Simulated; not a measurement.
# Mn12Th, PBE: a self-consistent calculation at fixed positions

Program: an electronic-structure code (development build), plane waves with its own PAW datasets. The cell is disordered. It was generated, and needn't be a real material.

## Input

Lengths are in Å, energies in eV and positions fractional. Keys for the starting density, mixing and convergence are left out.

```yaml
crystal:
  lattice:
    - [5.934913, 1.18933, -0.396194]
    - [0.960905, 6.301725, -0.328909]
    - [0.560585, 0.223552, 5.870044]
  atoms:
    - { symbol: Mn, position: [0.211599, 0.45313, 0.131753] }
    - { symbol: Mn, position: [0.101381, 0.129735, 0.24517] }
    - { symbol: Mn, position: [0.953636, 0.187781, 0.848811] }
    - { symbol: Mn, position: [0.502034, 0.05425, 0.97437] }
    - { symbol: Th, position: [0.470128, 0.433828, 0.709923] }
    - { symbol: Mn, position: [0.872793, 0.472347, 0.461618] }
    - { symbol: Mn, position: [0.704516, 0.516523, 0.081043] }
    - { symbol: Mn, position: [0.812724, 0.823311, 0.227753] }
    - { symbol: Mn, position: [0.861807, 0.768943, 0.804868] }
    - { symbol: Mn, position: [0.186336, 0.753672, 0.406486] }
    - { symbol: Mn, position: [0.213725, 0.815224, 0.97638] }
    - { symbol: Mn, position: [0.445644, 0.879535, 0.633939] }
    - { symbol: Mn, position: [0.48395, 0.15183, 0.360667] }
kpoints:
  mp_grid: { grid: [3, 3, 3], shift: [0.0, 0.5, 0.0] }
magnetization:
  spin_polarized: false
scf:
  occupations: { method: fermi_dirac }
  lower_state_search: "off"
hamiltonian:
  pseudopotentials: { kind: paw }
  xc: pbe
basis:
  ecutwfc: 420
```

## Result

- Free energy: -60007.0178 eV per cell, -4615.9244 eV per atom (its zero depends on the PAW datasets)
- Energy extrapolated to zero smearing: -60006.5170 eV per cell
- Valence electrons: 192
- k-points at the start of the run: 14
- Spin: not polarised

Electrons near each atom are the smooth valence density's integral over a sphere (radii in Å: Mn 1.40, Th 1.40). The spheres may overlap, only waves up to 11 Å⁻¹ are summed, and the values aren't ionic charges.

| Atom | Electrons |
|---|---|
| Mn 1 | 14.59 |
| Mn 2 | 14.58 |
| Mn 3 | 14.27 |
| Mn 4 | 14.67 |
| Th 5 | 8.81 |
| Mn 6 | 14.39 |
| Mn 7 | 14.41 |
| Mn 8 | 14.61 |
| Mn 9 | 14.37 |
| Mn 10 | 14.56 |
| Mn 11 | 14.73 |
| Mn 12 | 14.60 |
| Mn 13 | 14.65 |

Long-wave Fourier components of the smooth valence density, as its integral over the cell times exp(-iG·r), in electrons:

| h k l | d, Å | Re | Im |
|---|---|---|---|
| 0 1 0 | 5.992 | 10.4 | 14.5 |
| 0 0 1 | 5.897 | 18.2 | -18.1 |
| 1 0 0 | 5.691 | 6.64 | -4.74 |
| 1 1 0 | 5.095 | -14.6 | -6.44 |
| 0 1 -1 | 4.230 | 12.8 | -8.82 |
| 0 1 1 | 4.177 | -4.07 | 4.55 |
| 1 0 1 | 4.174 | -5.05 | -7.82 |
| 1 0 -1 | 4.020 | 14.6 | 11.1 |
| 1 1 1 | 3.900 | 13.1 | 13.9 |
| 1 1 -1 | 3.812 | -5.88 | -6.69 |
| 1 -1 0 | 3.560 | -12.5 | -19.7 |
| 1 2 0 | 3.133 | -22.1 | 8.93 |
| 1 -1 1 | 3.090 | 6.82 | -2.71 |
| 1 -1 -1 | 3.007 | 25.1 | 15.0 |

This state isn't known to be the ground state.
